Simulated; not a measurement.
# Cu4Te6Hf2, r2SCAN: a self-consistent calculation at fixed positions

Program: an electronic-structure code (development build), plane waves with its own PAW datasets. The cell is disordered. It was generated, and needn't be a real material.

## Input

Lengths are in Å, energies in eV and positions fractional. Keys for the starting density, mixing and convergence are left out.

```yaml
crystal:
  lattice:
    - [5.360294, 0.321168, 1.234648]
    - [0.584073, 7.706233, 1.088519]
    - [0.503003, -0.934529, 8.077909]
  atoms:
    - { symbol: Cu, position: [0.193297, 0.621527, 0.04777] }
    - { symbol: Cu, position: [0.96113, 0.755249, 0.389287] }
    - { symbol: Te, position: [0.632764, 0.546856, 0.195997] }
    - { symbol: Te, position: [0.133284, 0.387192, 0.438968] }
    - { symbol: Te, position: [0.343641, 0.662603, 0.581359] }
    - { symbol: Te, position: [0.930964, 0.965636, 0.019043] }
    - { symbol: Cu, position: [0.866526, 0.59611, 0.828148] }
    - { symbol: Cu, position: [0.633817, 0.351864, 0.679859] }
    - { symbol: Te, position: [0.10712, 0.236599, 0.77795] }
    - { symbol: Te, position: [0.484297, 0.919258, 0.313947] }
    - { symbol: Hf, position: [0.411157, 0.231772, 0.063818] }
    - { symbol: Hf, position: [0.603744, 0.949921, 0.720276] }
kpoints:
  mp_grid: { grid: [4, 3, 3], shift: [0.5, 0.0, 0.0] }
magnetization:
  spin_polarized: false
scf:
  occupations: { method: gaussian, width: 0.0263 }
  lower_state_search: "off"
hamiltonian:
  pseudopotentials: { kind: paw }
  xc: r2scan
basis:
  ecutwfc: 500
```

## Result

- Free energy: -99952.8509 eV per cell, -8329.4042 eV per atom (its zero depends on the PAW datasets)
- Energy extrapolated to zero smearing: -99952.8490 eV per cell
- Valence electrons: 224
- k-points at the start of the run: 18
- Spin: not polarised

Electrons near each atom are the smooth valence density's integral over a sphere (radii in Å: Cu 1.40, Te 1.40, Hf 1.40). The spheres may overlap, only waves up to 11 Å⁻¹ are summed, and the values aren't ionic charges.

| Atom | Electrons |
|---|---|
| Cu 1 | 18.10 |
| Cu 2 | 18.14 |
| Te 3 | 13.99 |
| Te 4 | 14.04 |
| Te 5 | 14.04 |
| Te 6 | 14.02 |
| Cu 7 | 18.13 |
| Cu 8 | 18.18 |
| Te 9 | 14.04 |
| Te 10 | 14.05 |
| Hf 11 | 23.58 |
| Hf 12 | 23.55 |

Long-wave Fourier components of the smooth valence density, as the integral over the cell of the density times exp(-iG·r), in electrons:

| h k l | d, Å | Re | Im |
|---|---|---|---|
| 0 0 1 | 7.831 | 11.9 | 16.8 |
| 0 1 0 | 7.701 | -17.1 | 12.8 |
| 0 1 -1 | 5.534 | -13.8 | -18.3 |
| 0 1 1 | 5.448 | 20.5 | -13.1 |
| 1 0 0 | 5.229 | -12.0 | 0.60 |
| 1 0 1 | 5.033 | -21.3 | -5.95 |
| 1 1 0 | 4.688 | -31.8 | 33.2 |
| 1 1 1 | 4.521 | 12.1 | 10.7 |
| 1 -1 0 | 4.037 | -4.95 | -10.6 |
| 1 -1 1 | 3.961 | 4.80 | -34.6 |
| 0 0 2 | 3.916 | -10.0 | -13.3 |
| 1 0 -1 | 3.884 | 25.7 | -4.19 |
| 0 2 0 | 3.850 | -6.47 | -0.29 |
| 1 1 -1 | 3.659 | -11.1 | 21.7 |

This state isn't known to be the ground state.
